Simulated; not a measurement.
# V2O2Cl2, a composed functional: a self-consistent calculation at fixed positions

Program: an electronic-structure code (development build), plane waves with its own PAW datasets. The cell is a known structure type with other elements put in, then strained and with its atoms displaced. It was generated, and needn't be a real material.

## Input

Lengths are in Å, energies in eV and positions fractional. Keys for the starting density, mixing and convergence are left out.

```yaml
crystal:
  lattice:
    - [3.676308, -0.068809, -7.7e-05]
    - [-0.061609, 3.342419, 0.108356]
    - [-0.000171, 0.270089, 8.298885]
  atoms:
    - { symbol: V, position: [0.264574, 0.261186, 0.124185], spin: 2.0 }
    - { symbol: V, position: [0.784242, 0.718221, 0.886488], spin: 2.0 }
    - { symbol: O, position: [0.250267, 0.778989, 0.961204] }
    - { symbol: O, position: [0.768818, 0.28377, 0.031121] }
    - { symbol: Cl, position: [0.198803, 0.738339, 0.335869] }
    - { symbol: Cl, position: [0.751915, 0.251219, 0.690269] }
kpoints:
  mp_grid: { grid: [5, 5, 2], shift: [0, 0, 0] }
magnetization:
  spin_polarized: true
scf:
  occupations: { method: cold, width: 0.2861 }
hamiltonian:
  pseudopotentials: { kind: paw }
  xc:
    exchange: pbe
    correlation: pbe
    exx: { coeff: 0.459, omega: 0.273 }
basis:
  ecutwfc: 420
```

## Result

- Free energy: -9125.6752 eV per cell, -1520.9459 eV per atom (its zero depends on the PAW datasets)
- Energy extrapolated to zero smearing: -9125.6752 eV per cell
- Valence electrons: 52
- k-points at the start of the run: 26
- Spin: collinear
- Total spin moment of the cell: about 4.0 μB

Electrons near each atom are the smooth valence density's integral over a sphere (radii in Å: V 1.40, O 0.95, Cl 1.28). The spheres may overlap, only waves up to 11 Å⁻¹ are summed, and the values aren't ionic charges. The spin moments are the program's own, from other spheres that don't overlap.

| Atom | Electrons | Spin moment, μB |
|---|---|---|
| V 1 | 12.20 | 1.60 |
| V 2 | 12.94 | 1.45 |
| O 3 | 5.86 | 0.00 |
| O 4 | 5.91 | 0.02 |
| Cl 5 | 6.28 | 0.00 |
| Cl 6 | 6.36 | 0.00 |

Long-wave Fourier components of the smooth valence density, as its integral over the cell times exp(-iG·r), in electrons:

| h k l | d, Å | Re | Im |
|---|---|---|---|
| 0 0 1 | 8.286 | 23.2 | 0.20 |
| 0 0 2 | 4.143 | 5.16 | 1.37 |
| 1 0 0 | 3.674 | 3.20 | 0.06 |
| 1 0 1 | 3.361 | -16.0 | 1.41 |
| 1 0 -1 | 3.357 | 17.6 | 0.18 |
| 0 1 0 | 3.335 | -2.82 | -0.12 |
| 0 1 1 | 3.166 | -8.15 | -0.34 |
| 0 1 -1 | 3.027 | 4.79 | -0.18 |
| 0 0 3 | 2.762 | 3.15 | -0.02 |
| 1 0 2 | 2.751 | -6.79 | 3.24 |
| 1 0 -2 | 2.747 | 7.12 | -2.62 |
| 0 1 2 | 2.684 | -23.2 | 1.18 |
| 0 1 -2 | 2.519 | 21.1 | 1.82 |
| 1 -1 0 | 2.517 | 0.69 | -4.79 |

This state isn't known to be the ground state.
